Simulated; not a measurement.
# Sb3RbAs, r2SCAN: a self-consistent calculation at fixed positions

Program: an electronic-structure code (development build), plane waves with its own PAW datasets. The cell is a crystal's, with a point defect. It was generated, and needn't be a real material.

## Input

Lengths are in Å, energies in eV and positions fractional. Keys for the starting density, mixing and convergence are left out.

```yaml
crystal:
  lattice:
    - [0.303776, 5.077907, 0.10609]
    - [4.970039, 0.303776, 0.15056]
    - [2.437432, 2.550283, -6.48382]
  atoms:
    - { symbol: Sb, position: [0.38359, 0.390942, 0.236369] }
    - { symbol: Sb, position: [0.635558, 0.616873, 0.748241] }
    - { symbol: Rb, position: [0.990327, 0.985424, 0.002387] }
    - { symbol: Sb, position: [0.73921, 0.254383, 0.516176] }
    - { symbol: As, position: [0.230807, 0.755898, 0.510333] }
kpoints:
  mp_grid: { grid: [4, 4, 3], shift: [0.5, 0.0, 0.5] }
magnetization:
  spin_polarized: false
scf:
  occupations: { method: fermi_dirac }
  lower_state_search: "off"
hamiltonian:
  pseudopotentials: { kind: paw }
  xc: r2scan
basis:
  ecutwfc: 500
```

## Result

- Free energy: -27639.5375 eV per cell, -5527.9075 eV per atom (its zero depends on the PAW datasets)
- Energy extrapolated to zero smearing: -27639.4909 eV per cell
- Valence electrons: 69
- k-points at the start of the run: 24
- Spin: not polarised

Electrons near each atom are the smooth valence density's integral over a sphere (radii in Å: Sb 1.40, Rb 1.40, As 1.40). The spheres may overlap, only waves up to 11 Å⁻¹ are summed, and the values aren't ionic charges.

| Atom | Electrons |
|---|---|
| Sb 1 | 12.98 |
| Sb 2 | 13.05 |
| Rb 3 | 7.46 |
| Sb 4 | 13.03 |
| As 5 | 13.76 |

Long-wave Fourier components of the smooth valence density, as its integral over the cell times exp(-iG·r), in electrons:

| h k l | d, Å | Re | Im |
|---|---|---|---|
| 0 0 1 | 6.600 | -18.4 | 2.13 |
| 1 0 0 | 4.773 | -9.61 | 0.66 |
| 0 1 0 | 4.713 | -11.5 | 1.78 |
| 1 0 1 | 4.658 | -12.2 | 1.27 |
| 0 1 1 | 4.540 | -9.44 | -0.73 |
| 1 1 1 | 3.759 | 4.25 | 0.39 |
| 0 1 -1 | 3.381 | 16.4 | -1.47 |
| 1 0 -1 | 3.379 | 17.6 | -0.01 |
| 1 1 0 | 3.370 | 26.4 | 1.87 |
| 1 -1 0 | 3.337 | 3.59 | -3.43 |
| 0 0 2 | 3.300 | 5.45 | -5.27 |
| 1 0 2 | 3.258 | 18.0 | -0.59 |
| 0 1 2 | 3.196 | 17.3 | 2.46 |
| 1 1 2 | 3.172 | 24.1 | -1.44 |

This state isn't known to be the ground state.
